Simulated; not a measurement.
# Ru2Sn2Pr, LDA: a self-consistent calculation at fixed positions

Program: an electronic-structure code (development build), plane waves with its own PAW datasets. The cell is a known structure type with other elements put in, at an estimated volume. It was generated, and needn't be a real material.

## Input

Lengths are in Å, energies in eV and positions fractional. Keys for the starting density, mixing and convergence are left out.

```yaml
crystal:
  lattice:
    - [0.0, 4.225924, 0.0]
    - [4.225924, 0.0, 0.0]
    - [2.112962, 2.112962, -5.075493]
  atoms:
    - { symbol: Ru, position: [0.75, 0.25, 0.5] }
    - { symbol: Ru, position: [0.25, 0.75, 0.5] }
    - { symbol: Sn, position: [0.375, 0.375, 0.25] }
    - { symbol: Sn, position: [0.625, 0.625, 0.75] }
    - { symbol: Pr, position: [0.0, 0.0, 0.0] }
kpoints:
  mp_grid: { grid: [5, 5, 4], shift: [0.0, 0.0, 0.0] }
magnetization:
  spin_polarized: false
scf:
  occupations: { method: fermi_dirac }
  lower_state_search: "off"
hamiltonian:
  pseudopotentials: { kind: paw }
  xc: lda
basis:
  ecutwfc: 420
```

## Result

- Free energy: -30027.8576 eV per cell, -6005.5715 eV per atom (its zero depends on the PAW datasets)
- Energy extrapolated to zero smearing: -30027.6401 eV per cell
- Valence electrons: 73
- k-points at the start of the run: 33
- Spin: not polarised

Electrons near each atom are the smooth valence density's integral over a sphere (radii in Å: Ru 1.40, Sn 1.40, Pr 1.40). The spheres may overlap, only waves up to 11 Å⁻¹ are summed, and the values aren't ionic charges.

| Atom | Electrons |
|---|---|
| Ru 1 | 15.56 |
| Ru 2 | 15.56 |
| Sn 3 | 13.07 |
| Sn 4 | 13.07 |
| Pr 5 | 10.48 |

Long-wave Fourier components of the smooth valence density, as its integral over the cell times exp(-iG·r), in electrons:

| h k l | d, Å | Re | Im |
|---|---|---|---|
| 0 0 1 | 5.075 | -17.3 | 0.00 |
| 0 1 0 | 3.901 | -6.38 | 0.00 |
| 0 1 1 | 3.901 | -6.38 | 0.00 |
| 1 0 0 | 3.901 | -6.38 | 0.00 |
| 1 0 1 | 3.901 | -6.38 | 0.00 |
| 1 1 1 | 2.988 | 2.48 | 0.00 |
| 1 -1 0 | 2.988 | 2.48 | 0.00 |
| 0 1 2 | 2.641 | 14.8 | 0.00 |
| 0 1 -1 | 2.641 | 14.8 | 0.00 |
| 1 0 2 | 2.641 | 14.8 | 0.00 |
| 1 0 -1 | 2.641 | 14.8 | 0.00 |
| 1 1 0 | 2.575 | 20.8 | 0.00 |
| 1 1 2 | 2.575 | 20.8 | 0.00 |
| 1 -1 1 | 2.575 | 20.8 | 0.00 |

This state isn't known to be the ground state.
